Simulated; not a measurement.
# Fe6Rb2Te6, a composed functional: a self-consistent calculation at fixed positions

Program: an electronic-structure code (development build), plane waves with its own PAW datasets. The cell is a known structure type with other elements put in, then strained and with its atoms displaced. It was generated, and needn't be a real material.

## Input

Lengths are in Å, energies in eV and positions fractional. Keys for the starting density, mixing and convergence are left out.

```yaml
crystal:
  lattice:
    - [10.388625, 0.064522, -0.031832]
    - [-5.138435, 8.475116, -0.358117]
    - [-0.014377, -0.195069, 4.364835]
  atoms:
    - { symbol: Fe, position: [0.176941, 0.156027, 0.286004] }
    - { symbol: Fe, position: [0.02719, 0.183358, 0.721192] }
    - { symbol: Fe, position: [0.853214, 0.02155, 0.245238] }
    - { symbol: Fe, position: [0.837668, 0.857303, 0.723306] }
    - { symbol: Fe, position: [0.972475, 0.838464, 0.26163] }
    - { symbol: Fe, position: [0.154992, 0.988775, 0.747901] }
    - { symbol: Rb, position: [0.675165, 0.342748, 0.241168] }
    - { symbol: Rb, position: [0.334784, 0.646959, 0.739945] }
    - { symbol: Te, position: [0.044564, 0.349666, 0.233343] }
    - { symbol: Te, position: [0.669323, 0.039142, 0.742284] }
    - { symbol: Te, position: [0.645138, 0.690989, 0.286642] }
    - { symbol: Te, position: [0.948913, 0.643561, 0.748443] }
    - { symbol: Te, position: [0.325275, 0.941223, 0.218064] }
    - { symbol: Te, position: [0.345453, 0.296197, 0.747144] }
kpoints:
  mp_grid: { grid: [2, 2, 4], shift: [0.5, 0.0, 0.0] }
magnetization:
  spin_polarized: false
scf:
  occupations: { method: fermi_dirac, width: 0.0963 }
  lower_state_search: "off"
hamiltonian:
  pseudopotentials: { kind: paw }
  xc: { exchange: rpbe, correlation: lda }
basis:
  ecutwfc: 420
```

## Result

- Free energy: -75999.0710 eV per cell, -5428.5051 eV per atom (its zero depends on the PAW datasets)
- Energy extrapolated to zero smearing: -75998.5902 eV per cell
- Valence electrons: 210
- k-points at the start of the run: 8
- Spin: not polarised

Electrons near each atom are the smooth valence density's integral over a sphere (radii in Å: Fe 1.40, Rb 1.40, Te 1.40). The spheres may overlap, only waves up to 11 Å⁻¹ are summed, and the values aren't ionic charges.

| Atom | Electrons |
|---|---|
| Fe 1 | 15.51 |
| Fe 2 | 15.45 |
| Fe 3 | 15.37 |
| Fe 4 | 15.46 |
| Fe 5 | 15.38 |
| Fe 6 | 15.37 |
| Rb 7 | 7.49 |
| Rb 8 | 7.49 |
| Te 9 | 14.16 |
| Te 10 | 14.05 |
| Te 11 | 14.14 |
| Te 12 | 14.10 |
| Te 13 | 14.04 |
| Te 14 | 14.20 |

Long-wave Fourier components of the smooth valence density, as its integral over the cell times exp(-iG·r), in electrons:

| h k l | d, Å | Re | Im |
|---|---|---|---|
| 1 0 0 | 8.908 | 52.0 | -1.04 |
| 1 -1 0 | 8.810 | 54.2 | 2.38 |
| 0 1 0 | 8.482 | 54.2 | -2.01 |
| 2 -1 0 | 5.194 | 3.15 | -0.28 |
| 1 1 0 | 4.992 | -12.1 | -2.95 |
| 1 -2 0 | 4.941 | -5.96 | 1.18 |
| 2 0 0 | 4.454 | -4.93 | 2.11 |
| 2 -2 0 | 4.405 | 0.62 | -0.83 |
| 0 0 1 | 4.352 | -8.56 | 0.57 |
| 0 2 0 | 4.241 | -6.58 | 1.32 |
| 0 1 -1 | 4.019 | -2.74 | -0.96 |
| 1 0 -1 | 3.992 | -7.96 | -2.74 |
| 1 -1 1 | 3.967 | -9.98 | -2.48 |
| 1 -1 -1 | 3.840 | -12.7 | -2.71 |

This state isn't known to be the ground state.
